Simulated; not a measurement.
# Dy2O6Pb2, r2SCAN: a self-consistent calculation at fixed positions

Program: an electronic-structure code (development build), plane waves with its own PAW datasets. The cell is a known structure type with other elements put in, at an estimated volume. It was generated, and needn't be a real material.

## Input

Lengths are in Å, energies in eV and positions fractional. Keys for the starting density, mixing and convergence are left out.

```yaml
crystal:
  lattice:
    - [-2.85266904, 4.02517473, 2.87926272]
    - [5.70533807, 0.0, 0.0]
    - [2.85266904, 4.02517473, -2.87926272]
  atoms:
    - { symbol: Dy, position: [0.2467, 0.9967, 0.2533] }
    - { symbol: Dy, position: [0.7533, 0.0033, 0.7467] }
    - { symbol: O, position: [0.2187, 0.5, 0.7187] }
    - { symbol: O, position: [0.7813, 0.0, 0.2813] }
    - { symbol: O, position: [0.7813, 0.5, 0.2813] }
    - { symbol: O, position: [0.2187, 0.0, 0.7187] }
    - { symbol: O, position: [0.6953, 0.4453, 0.8047] }
    - { symbol: O, position: [0.3047, 0.5547, 0.1953] }
    - { symbol: Pb, position: [0.5, 0.5, 0.5] }
    - { symbol: Pb, position: [0.0, 0.5, 0.0] }
kpoints:
  mp_grid: { grid: [4, 5, 4], shift: [0.5, 0.0, 0.5] }
magnetization:
  spin_polarized: false
scf:
  occupations: { method: fermi_dirac }
  lower_state_search: standard
hamiltonian:
  pseudopotentials: { kind: paw }
  xc: r2scan
basis:
  ecutwfc: 500
```

## Result

- Free energy: -48481.3562 eV per cell, -4848.1356 eV per atom (its zero depends on the PAW datasets)
- Energy extrapolated to zero smearing: -48480.9922 eV per cell
- Valence electrons: 104
- k-points at the start of the run: 26
- Spin: not polarised

Electrons near each atom are the smooth valence density's integral over a sphere (radii in Å: Dy 1.40, O 0.95, Pb 1.40). The spheres may overlap, only waves up to 11 Å⁻¹ are summed, and the values aren't ionic charges.

| Atom | Electrons |
|---|---|
| Dy 1 | 17.73 |
| Dy 2 | 17.73 |
| O 3 | 5.80 |
| O 4 | 5.80 |
| O 5 | 5.80 |
| O 6 | 5.80 |
| O 7 | 5.80 |
| O 8 | 5.80 |
| Pb 9 | 12.80 |
| Pb 10 | 12.80 |

Long-wave Fourier components of the smooth valence density, as its integral over the cell times exp(-iG·r), in electrons:

| h k l | d, Å | Re | Im |
|---|---|---|---|
| 0 0 1 | 4.684 | -1.26 | 0.00 |
| 1 0 0 | 4.684 | 1.26 | 0.00 |
| 0 1 0 | 4.053 | 1.18 | 0.00 |
| 1 -1 -1 | 4.053 | 1.19 | 0.00 |
| 1 0 1 | 4.025 | -2.25 | 0.00 |
| 1 0 -1 | 2.879 | 28.0 | 0.00 |
| 0 1 2 | 2.856 | -30.5 | 0.00 |
| 1 1 1 | 2.856 | -30.5 | 0.00 |
| 1 -1 1 | 2.856 | -30.5 | 0.00 |
| 2 -1 0 | 2.856 | -30.5 | 0.00 |
| 1 -2 -1 | 2.853 | 29.9 | 0.00 |
| 0 1 -1 | 2.449 | -5.87 | 0.00 |
| 1 1 0 | 2.449 | 5.87 | 0.00 |
| 1 -1 -2 | 2.449 | -5.86 | 0.00 |

This state isn't known to be the ground state.
